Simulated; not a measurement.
# F2Yb2S, PBE: a self-consistent calculation at fixed positions

Program: an electronic-structure code (development build), plane waves with its own PAW datasets. The cell is a known structure type with other elements put in, at an estimated volume. It was generated, and needn't be a real material.

## Input

Lengths are in Å, energies in eV and positions fractional. Keys for the starting density, mixing and convergence are left out.

```yaml
crystal:
  lattice:
    - [1.901553, 3.293583, 0.0]
    - [-1.901553, 3.293583, 0.0]
    - [0.0, 0.0, 6.581121]
  atoms:
    - { symbol: F, position: [0.3333, 0.3334, 0.372] }
    - { symbol: F, position: [0.6667, 0.6666, 0.628] }
    - { symbol: Yb, position: [0.6667, 0.6666, 0.268] }
    - { symbol: Yb, position: [0.3333, 0.3334, 0.732] }
    - { symbol: S, position: [0.0, 0.0, 0.0] }
kpoints:
  mp_grid: { grid: [6, 6, 3], shift: [0.0, 0.0, 0.5] }
magnetization:
  spin_polarized: false
scf:
  occupations: { method: fermi_dirac, width: 0.0805 }
  lower_state_search: "off"
hamiltonian:
  pseudopotentials: { kind: paw }
  xc: pbe
basis:
  ecutwfc: 420
```

## Result

- Free energy: -30118.0181 eV per cell, -6023.6036 eV per atom (its zero depends on the PAW datasets)
- Energy extrapolated to zero smearing: -30118.0061 eV per cell
- Valence electrons: 68
- k-points at the start of the run: 34
- Spin: not polarised

Electrons near each atom are the smooth valence density's integral over a sphere (radii in Å: F 0.96, Yb 1.40, S 1.32). The spheres may overlap, only waves up to 11 Å⁻¹ are summed, and the values aren't ionic charges.

| Atom | Electrons |
|---|---|
| F 1 | 6.76 |
| F 2 | 6.76 |
| Yb 3 | 22.19 |
| Yb 4 | 22.19 |
| S 5 | 5.47 |

Long-wave Fourier components of the smooth valence density, as its integral over the cell times exp(-iG·r), in electrons:

| h k l | d, Å | Re | Im |
|---|---|---|---|
| 0 0 1 | 6.581 | -8.87 | 0.00 |
| 0 1 0 | 3.294 | -20.0 | 0.00 |
| 1 0 0 | 3.294 | -20.0 | 0.00 |
| 1 1 0 | 3.294 | -20.0 | 0.00 |
| 0 0 2 | 3.291 | -31.2 | 0.00 |
| 0 1 1 | 2.945 | 29.7 | 0.00 |
| 0 1 -1 | 2.945 | -13.1 | 0.00 |
| 1 0 1 | 2.945 | 29.7 | 0.00 |
| 1 0 -1 | 2.945 | -13.2 | 0.00 |
| 1 1 1 | 2.945 | -13.2 | 0.00 |
| 1 1 -1 | 2.945 | 29.7 | 0.00 |
| 0 1 2 | 2.328 | 17.7 | 0.00 |
| 0 1 -2 | 2.328 | 12.5 | 0.00 |
| 1 0 2 | 2.328 | 17.7 | 0.00 |

This state isn't known to be the ground state.
